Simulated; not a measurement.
# Os8Zr4, r2SCAN: a self-consistent calculation at fixed positions

Program: an electronic-structure code (development build), plane waves with its own PAW datasets. The cell is a slab in vacuum. It was generated, and needn't be a real material.

## Input

Lengths are in Å, energies in eV and positions fractional. Keys for the starting density, mixing and convergence are left out.

```yaml
crystal:
  lattice:
    - [8.370809, 0.0, 0.0]
    - [-0.037985, -4.946546, 0.0]
    - [0.0, 0.0, 20.05898937]
  atoms:
    - { symbol: Os, position: [0.248689, 0.509886, 0.46325976] }
    - { symbol: Os, position: [0.756695, 0.531131, 0.53417023] }
    - { symbol: Os, position: [0.25248, 0.769717, 0.57100583] }
    - { symbol: Os, position: [0.765682, 0.017939, 0.53748299] }
    - { symbol: Os, position: [0.254597, 0.016153, 0.45900837] }
    - { symbol: Os, position: [0.743694, 0.759231, 0.42375016] }
    - { symbol: Zr, position: [0.062184, 0.282778, 0.57624984] }
    - { symbol: Zr, position: [0.55946, 0.249572, 0.42532756] }
    - { symbol: Zr, position: [0.449609, 0.285562, 0.57214665] }
    - { symbol: Zr, position: [0.944512, 0.249648, 0.42551368] }
    - { symbol: Os, position: [0.002663, 0.770043, 0.50061235] }
    - { symbol: Os, position: [0.497114, 0.768225, 0.49627479] }
kpoints:
  mp_grid: { grid: [2, 4, 1], shift: [0.5, 0.5, 0.0] }
magnetization:
  spin_polarized: false
scf:
  occupations: { method: fermi_dirac }
  lower_state_search: "off"
hamiltonian:
  pseudopotentials: { kind: paw }
  xc: r2scan
efield:
  axis: 3
  dipole_correction: true
basis:
  ecutwfc: 500
```

## Result

- Free energy: -107951.1037 eV per cell, -8995.9253 eV per atom (its zero depends on the PAW datasets)
- Energy extrapolated to zero smearing: -107950.9190 eV per cell
- Valence electrons: 176
- k-points at the start of the run: 4
- Spin: not polarised

Electrons near each atom are the smooth valence density's integral over a sphere (radii in Å: Os 1.40, Zr 1.40). The spheres may overlap, only waves up to 11 Å⁻¹ are summed, and the values aren't ionic charges.

| Atom | Electrons |
|---|---|
| Os 1 | 15.28 |
| Os 2 | 15.30 |
| Os 3 | 15.12 |
| Os 4 | 15.21 |
| Os 5 | 15.25 |
| Os 6 | 15.06 |
| Zr 7 | 9.96 |
| Zr 8 | 10.00 |
| Zr 9 | 9.95 |
| Zr 10 | 9.96 |
| Os 11 | 15.37 |
| Os 12 | 15.31 |

Long-wave Fourier components of the smooth valence density, as its integral over the cell times exp(-iG·r), in electrons:

| h k l | d, Å | Re | Im |
|---|---|---|---|
| 0 0 1 | 20.059 | -163 | -1.42 |
| 0 0 2 | 10.030 | 129 | 2.30 |
| 1 0 0 | 8.371 | 0.75 | -0.46 |
| 1 0 1 | 7.725 | 5.36 | 1.72 |
| 1 0 -1 | 7.725 | -6.78 | -0.62 |
| 0 0 3 | 6.686 | -83.6 | -2.36 |
| 1 0 2 | 6.426 | -7.64 | -2.81 |
| 1 0 -2 | 6.426 | 8.87 | 1.36 |
| 1 0 3 | 5.224 | 4.06 | 3.39 |
| 1 0 -3 | 5.224 | -5.09 | -1.80 |
| 0 0 4 | 5.015 | 38.9 | 1.66 |
| 0 1 0 | 4.947 | 1.83 | 16.9 |
| 0 1 1 | 4.803 | -1.74 | -18.9 |
| 0 1 -1 | 4.803 | -1.88 | -16.2 |

This state isn't known to be the ground state.
